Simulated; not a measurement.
# Cs3F6Y, PBE: a self-consistent calculation at fixed positions

Program: an electronic-structure code (development build), plane waves with its own PAW datasets. The cell is a known structure type with other elements put in, then strained and with its atoms displaced. It was generated, and needn't be a real material.

## Input

Lengths are in Å, energies in eV and positions fractional. Keys for the starting density, mixing and convergence are left out.

```yaml
crystal:
  lattice:
    - [-0.030315, 4.87498, 4.930803]
    - [4.84478, -0.012646, 4.913133]
    - [4.850563, 4.863093, -0.018429]
  atoms:
    - { symbol: Cs, position: [0.258891, 0.247909, 0.247422] }
    - { symbol: Cs, position: [0.739991, 0.74134, 0.747353] }
    - { symbol: F, position: [0.788677, 0.213959, 0.222204] }
    - { symbol: F, position: [0.224794, 0.791705, 0.211774] }
    - { symbol: F, position: [0.202957, 0.815273, 0.744914] }
    - { symbol: F, position: [0.783926, 0.164053, 0.807806] }
    - { symbol: F, position: [0.216593, 0.212633, 0.796906] }
    - { symbol: F, position: [0.790511, 0.766947, 0.245602] }
    - { symbol: "Y", position: [0.009256, 0.035232, 0.962423] }
    - { symbol: Cs, position: [0.490912, 0.471252, 0.49067] }
kpoints:
  mp_grid: { grid: [3, 3, 3], shift: [0.0, 0.0, 0.0] }
magnetization:
  spin_polarized: false
scf:
  occupations: { method: fermi_dirac }
  lower_state_search: "off"
hamiltonian:
  pseudopotentials: { kind: paw }
  xc: pbe
basis:
  ecutwfc: 420
```

## Result

- Free energy: -25725.8747 eV per cell, -2572.5875 eV per atom (its zero depends on the PAW datasets)
- Energy extrapolated to zero smearing: -25725.8747 eV per cell
- Valence electrons: 80
- k-points at the start of the run: 14
- Spin: not polarised

Electrons near each atom are the smooth valence density's integral over a sphere (radii in Å: Cs 1.40, F 0.96, Y 1.40). The spheres may overlap, only waves up to 11 Å⁻¹ are summed, and the values aren't ionic charges.

| Atom | Electrons |
|---|---|
| Cs 1 | 6.67 |
| Cs 2 | 6.67 |
| F 3 | 6.72 |
| F 4 | 6.70 |
| F 5 | 6.71 |
| F 6 | 6.78 |
| F 7 | 6.80 |
| F 8 | 6.67 |
| Y 9 | 9.60 |
| Cs 10 | 6.76 |

Long-wave Fourier components of the smooth valence density, as its integral over the cell times exp(-iG·r), in electrons:

| h k l | d, Å | Re | Im |
|---|---|---|---|
| 1 0 0 | 5.669 | 10.4 | -0.86 |
| 0 0 1 | 5.650 | 8.81 | 0.96 |
| 0 1 0 | 5.642 | 13.3 | -2.29 |
| 1 1 1 | 5.622 | 9.20 | -2.26 |
| 1 1 0 | 4.931 | 15.6 | -1.11 |
| 1 0 1 | 4.875 | 16.3 | 2.42 |
| 0 1 1 | 4.863 | 16.1 | 0.86 |
| 1 0 -1 | 3.475 | 7.22 | -1.80 |
| 0 1 -1 | 3.467 | 8.49 | -8.34 |
| 2 1 1 | 3.467 | 7.14 | 2.88 |
| 1 -1 0 | 3.452 | 9.79 | -0.31 |
| 1 2 1 | 3.450 | 6.40 | 3.89 |
| 1 1 2 | 3.434 | 6.16 | -1.20 |
| 2 1 0 | 2.974 | -1.51 | -2.89 |

This state isn't known to be the ground state.
